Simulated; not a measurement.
# Ca4Mg8Bi8, a composed functional: a self-consistent calculation at fixed positions

Program: an electronic-structure code (development build), plane waves with its own PAW datasets. The cell is strained, with displaced atoms. It was generated, and needn't be a real material.

## Input

Lengths are in Å, energies in eV and positions fractional. Keys for the starting density, mixing and convergence are left out.

```yaml
crystal:
  lattice:
    - [6.978354, 3.899293, 0.147131]
    - [-4.706755, 7.893015, -0.135551]
    - [0.174051, -0.026276, 7.647598]
  atoms:
    - { symbol: Ca, position: [0.005224, 0.978631, 0.004101] }
    - { symbol: Ca, position: [0.006492, 0.494215, 0.993617] }
    - { symbol: Ca, position: [0.503123, 0.253578, 0.966939] }
    - { symbol: Ca, position: [0.481656, 0.754817, 0.024874] }
    - { symbol: Mg, position: [0.135319, 0.245055, 0.644871] }
    - { symbol: Mg, position: [0.171829, 0.72277, 0.641678] }
    - { symbol: Mg, position: [0.705674, 0.990678, 0.60936] }
    - { symbol: Mg, position: [0.638153, 0.476751, 0.65782] }
    - { symbol: Mg, position: [0.324203, 0.457787, 0.391877] }
    - { symbol: Mg, position: [0.349166, 0.004638, 0.322646] }
    - { symbol: Mg, position: [0.798505, 0.237591, 0.411631] }
    - { symbol: Mg, position: [0.82647, 0.734346, 0.368214] }
    - { symbol: Bi, position: [0.135647, 0.251339, 0.274741] }
    - { symbol: Bi, position: [0.134605, 0.775653, 0.243918] }
    - { symbol: Bi, position: [0.668376, 0.006671, 0.188153] }
    - { symbol: Bi, position: [0.629593, 0.515115, 0.266659] }
    - { symbol: Bi, position: [0.281305, 0.47904, 0.729446] }
    - { symbol: Bi, position: [0.324626, 0.028987, 0.77036] }
    - { symbol: Bi, position: [0.771873, 0.240322, 0.738136] }
    - { symbol: Bi, position: [0.832861, 0.736372, 0.786181] }
kpoints:
  mp_grid: { grid: [3, 2, 3], shift: [0.0, 0.0, 0.5] }
magnetization:
  spin_polarized: false
scf:
  occupations: { method: fermi_dirac }
  lower_state_search: "off"
hamiltonian:
  pseudopotentials: { kind: paw }
  xc: { exchange: { slater: 0.39, rpw86: 0.61 }, correlation: lda }
basis:
  ecutwfc: 420
```

## Result

- Free energy: -121831.6171 eV per cell, -6091.5809 eV per atom (its zero depends on the PAW datasets)
- Energy extrapolated to zero smearing: -121831.6152 eV per cell
- Valence electrons: 240
- k-points at the start of the run: 10
- Spin: not polarised

Electrons near each atom are the smooth valence density's integral over a sphere (radii in Å: Ca 1.40, Mg 1.40, Bi 1.40). The spheres may overlap, only waves up to 11 Å⁻¹ are summed, and the values aren't ionic charges.

| Atom | Electrons |
|---|---|
| Ca 1 | 8.55 |
| Ca 2 | 8.44 |
| Ca 3 | 8.58 |
| Ca 4 | 8.45 |
| Mg 5 | 9.15 |
| Mg 6 | 8.97 |
| Mg 7 | 9.00 |
| Mg 8 | 9.04 |
| Mg 9 | 9.22 |
| Mg 10 | 8.96 |
| Mg 11 | 9.11 |
| Mg 12 | 9.02 |
| Bi 13 | 13.18 |
| Bi 14 | 13.18 |
| Bi 15 | 13.14 |
| Bi 16 | 13.16 |
| Bi 17 | 13.33 |
| Bi 18 | 13.10 |
| Bi 19 | 13.37 |
| Bi 20 | 13.10 |

Long-wave Fourier components of the smooth valence density, as its integral over the cell times exp(-iG·r), in electrons:

| h k l | d, Å | Re | Im |
|---|---|---|---|
| 0 1 0 | 9.183 | 0.66 | -6.66 |
| 1 0 0 | 7.987 | 1.29 | 1.64 |
| 0 0 1 | 7.641 | -9.92 | 3.41 |
| 1 -1 0 | 6.110 | 2.91 | -3.11 |
| 0 1 -1 | 5.957 | 1.60 | 17.4 |
| 1 1 0 | 5.947 | -0.53 | 12.4 |
| 0 1 1 | 5.794 | 19.5 | 3.34 |
| 1 0 1 | 5.623 | -2.34 | 1.55 |
| 1 0 -1 | 5.425 | -1.74 | -1.34 |
| 1 -1 1 | 4.883 | -2.52 | -12.8 |
| 1 1 1 | 4.712 | -15.7 | -1.26 |
| 1 1 -1 | 4.674 | 2.33 | -1.27 |
| 1 -1 -1 | 4.668 | -5.93 | -2.55 |
| 0 2 0 | 4.592 | -1.63 | 0.48 |

This state isn't known to be the ground state.
